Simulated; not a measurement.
# B4Ir4Ca2, PBE: a self-consistent calculation at fixed positions

Program: an electronic-structure code (development build), plane waves with its own PAW datasets. The cell is strained, with displaced atoms. It was generated, and needn't be a real material.

## Input

Lengths are in Å, energies in eV and positions fractional. Keys for the starting density, mixing and convergence are left out.

```yaml
crystal:
  lattice:
    - [-0.000774, 4.682759, 2.966241]
    - [0.031174, -4.670904, 2.947567]
    - [5.485789, -0.024438, -2.929161]
  atoms:
    - { symbol: B, position: [0.292166, 0.643136, 0.984007] }
    - { symbol: B, position: [0.649128, 0.309147, 0.008641] }
    - { symbol: B, position: [0.456291, 0.590076, 0.517] }
    - { symbol: B, position: [0.05839, 0.919642, 0.501899] }
    - { symbol: Ir, position: [0.373717, 0.358171, 0.732346] }
    - { symbol: Ir, position: [0.616503, 0.651877, 0.246281] }
    - { symbol: Ir, position: [0.379873, 0.87152, 0.747931] }
    - { symbol: Ir, position: [0.099495, 0.623041, 0.225467] }
    - { symbol: Ca, position: [0.975809, 0.983511, 0.990612] }
    - { symbol: Ca, position: [0.755461, 0.262046, 0.486314] }
kpoints:
  mp_grid: { grid: [4, 4, 3], shift: [0.5, 0.0, 0.0] }
magnetization:
  spin_polarized: false
scf:
  occupations: { method: fermi_dirac }
  lower_state_search: "off"
hamiltonian:
  pseudopotentials: { kind: paw }
  xc: pbe
basis:
  ecutwfc: 420
```

## Result

- Free energy: -52004.7393 eV per cell, -5200.4739 eV per atom (its zero depends on the PAW datasets)
- Energy extrapolated to zero smearing: -52004.7090 eV per cell
- Valence electrons: 100
- k-points at the start of the run: 24
- Spin: not polarised

Electrons near each atom are the smooth valence density's integral over a sphere (radii in Å: B 1.15, Ir 1.40, Ca 1.40). The spheres may overlap, only waves up to 11 Å⁻¹ are summed, and the values aren't ionic charges.

| Atom | Electrons |
|---|---|
| B 1 | 3.16 |
| B 2 | 3.08 |
| B 3 | 3.05 |
| B 4 | 3.07 |
| Ir 5 | 16.37 |
| Ir 6 | 16.38 |
| Ir 7 | 16.33 |
| Ir 8 | 16.28 |
| Ca 9 | 8.48 |
| Ca 10 | 8.46 |

Long-wave Fourier components of the smooth valence density, as the integral over the cell of the density times exp(-iG·r), in electrons:

| h k l | d, Å | Re | Im |
|---|---|---|---|
| 0 0 1 | 5.501 | 0.79 | 0.24 |
| 1 -1 0 | 4.677 | 0.13 | 0.30 |
| 1 0 0 | 4.566 | -12.4 | -10.7 |
| 0 1 0 | 4.565 | -11.6 | 14.7 |
| 1 0 -1 | 4.549 | -12.8 | 14.5 |
| 0 1 -1 | 4.523 | -14.7 | -9.82 |
| 1 -1 -1 | 3.575 | 4.76 | -0.45 |
| 1 -1 1 | 3.551 | 6.73 | 1.34 |
| 0 1 1 | 2.972 | 18.5 | 20.1 |
| 1 0 1 | 2.966 | 21.4 | -18.3 |
| 1 1 -1 | 2.957 | -0.17 | 1.73 |
| 1 0 -2 | 2.952 | 22.0 | 17.1 |
| 0 1 -2 | 2.938 | 13.7 | -22.0 |
| 0 0 2 | 2.750 | -20.5 | -4.09 |

This state isn't known to be the ground state.
